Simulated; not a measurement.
# F8Ba2Cu2, r2SCAN: a self-consistent calculation at fixed positions

Program: an electronic-structure code (development build), plane waves with its own PAW datasets. The cell is strained, with displaced atoms. It was generated, and needn't be a real material.

## Input

Lengths are in Å, energies in eV and positions fractional. Keys for the starting density, mixing and convergence are left out.

```yaml
crystal:
  lattice:
    - [4.504912, -0.13721, -0.017464]
    - [2.466609, -7.100278, 0.017883]
    - [0.021658, 0.021148, -5.473409]
  atoms:
    - { symbol: F, position: [0.938725, 0.131731, 0.977157] }
    - { symbol: F, position: [0.030069, 0.879157, 0.463083] }
    - { symbol: F, position: [0.515296, 0.019911, 0.653259] }
    - { symbol: F, position: [0.557046, 0.945415, 0.118775] }
    - { symbol: F, position: [0.331482, 0.399199, 0.750775] }
    - { symbol: F, position: [0.731732, 0.601108, 0.254652] }
    - { symbol: F, position: [0.324492, 0.337351, 0.246509] }
    - { symbol: F, position: [0.618695, 0.694491, 0.755712] }
    - { symbol: Ba, position: [0.161446, 0.728152, 6.5e-05] }
    - { symbol: Ba, position: [0.886678, 0.256775, 0.491218] }
    - { symbol: Cu, position: [0.418227, 0.158978, 0.966453] }
    - { symbol: Cu, position: [0.577821, 0.797131, 0.488921] }
kpoints:
  mp_grid: { grid: [4, 3, 4], shift: [0.0, 0.0, 0.0] }
magnetization:
  spin_polarized: false
scf:
  occupations: { method: tetrahedron }
  lower_state_search: "off"
hamiltonian:
  pseudopotentials: { kind: paw }
  xc: r2scan
basis:
  ecutwfc: 500
```

## Result

- Free energy: -31679.9405 eV per cell, -2639.9950 eV per atom (its zero depends on the PAW datasets)
- Valence electrons: 114
- k-points at the start of the run: 26
- Spin: not polarised

Electrons near each atom are the smooth valence density's integral over a sphere (radii in Å: F 0.96, Ba 1.40, Cu 1.40). The spheres may overlap, only waves up to 11 Å⁻¹ are summed, and the values aren't ionic charges.

| Atom | Electrons |
|---|---|
| F 1 | 6.71 |
| F 2 | 6.71 |
| F 3 | 6.77 |
| F 4 | 6.80 |
| F 5 | 6.72 |
| F 6 | 6.74 |
| F 7 | 6.73 |
| F 8 | 6.90 |
| Ba 9 | 7.35 |
| Ba 10 | 7.32 |
| Cu 11 | 19.17 |
| Cu 12 | 19.84 |

Long-wave Fourier components of the smooth valence density, as the integral over the cell of the density times exp(-iG·r), in electrons:

| h k l | d, Å | Re | Im |
|---|---|---|---|
| 0 1 0 | 7.022 | 19.2 | 3.66 |
| 0 0 1 | 5.473 | 1.10 | 2.32 |
| 1 1 0 | 4.362 | -29.1 | -2.13 |
| 0 1 -1 | 4.334 | 0.30 | -28.0 |
| 0 1 1 | 4.300 | 7.44 | -21.3 |
| 1 0 0 | 4.210 | -32.5 | 1.90 |
| 0 2 0 | 3.511 | -21.4 | -2.40 |
| 1 1 1 | 3.420 | -5.27 | 17.2 |
| 1 1 -1 | 3.402 | 0.36 | 17.7 |
| 1 0 1 | 3.353 | 2.63 | -23.7 |
| 1 2 0 | 3.347 | 12.6 | 0.13 |
| 1 0 -1 | 3.321 | -5.89 | -8.69 |
| 1 -1 0 | 3.149 | 11.1 | 6.35 |
| 0 2 -1 | 2.966 | -1.48 | -28.7 |

This state isn't known to be the ground state.
